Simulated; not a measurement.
# SLa, ωPBEh: a self-consistent calculation at fixed positions

Program: an electronic-structure code (development build), plane waves with its own PAW datasets. The cell is a known structure type with other elements put in, at an estimated volume. It was generated, and needn't be a real material.

## Input

Lengths are in Å, energies in eV and positions fractional. Keys for the starting density, mixing and convergence are left out.

```yaml
crystal:
  lattice:
    - [0.0, 2.901512, 2.901512]
    - [2.901512, 0.0, 2.901512]
    - [2.901512, 2.901512, 0.0]
  atoms:
    - { symbol: S, position: [0.5, 0.5, 0.5] }
    - { symbol: La, position: [0.0, 0.0, 0.0] }
kpoints:
  mp_grid: { grid: [3, 3, 3], shift: [0, 0, 0] }
magnetization:
  spin_polarized: false
scf:
  occupations: { method: fermi_dirac }
hamiltonian:
  pseudopotentials: { kind: paw }
  xc: wpbeh
basis:
  ecutwfc: 420
```

## Result

The hybrid ran on the mesh above. Its free energy and density were then corrected to a 5×5×5 mesh, by adding the change that a PBE run showed between the two meshes.

- Free energy: -7157.8197 eV per cell, -3578.9098 eV per atom (its zero depends on the PAW datasets)
- Valence electrons: 17
- k-points at the start of the run: 4
- Spin: not polarised

Electrons near each atom are the smooth valence density's integral over a sphere (radii in Å: S 1.32, La 1.40). The spheres may overlap, only waves up to 11 Å⁻¹ are summed, and the values aren't ionic charges.

| Atom | Electrons |
|---|---|
| S 1 | 5.51 |
| La 2 | 8.22 |

Long-wave Fourier components of the smooth valence density, as its integral over the cell times exp(-iG·r), in electrons:

| h k l | d, Å | Re | Im |
|---|---|---|---|
| 0 0 1 | 3.350 | 1.55 | 0.00 |
| 0 1 0 | 3.350 | 1.55 | 0.00 |
| 1 0 0 | 3.350 | 1.55 | 0.00 |
| 1 1 1 | 3.350 | 1.55 | 0.00 |
| 0 1 1 | 2.901 | 6.25 | 0.00 |
| 1 0 1 | 2.901 | 6.25 | 0.00 |
| 1 1 0 | 2.901 | 6.25 | 0.00 |
| 0 1 -1 | 2.052 | 2.43 | 0.00 |
| 1 0 -1 | 2.052 | 2.43 | 0.00 |
| 1 1 2 | 2.052 | 2.43 | 0.00 |
| 1 2 1 | 2.052 | 2.43 | 0.00 |
| 1 -1 0 | 2.052 | 2.43 | 0.00 |
| 2 1 1 | 2.052 | 2.43 | 0.00 |
| 0 1 2 | 1.750 | 0.43 | 0.00 |

This state isn't known to be the ground state.
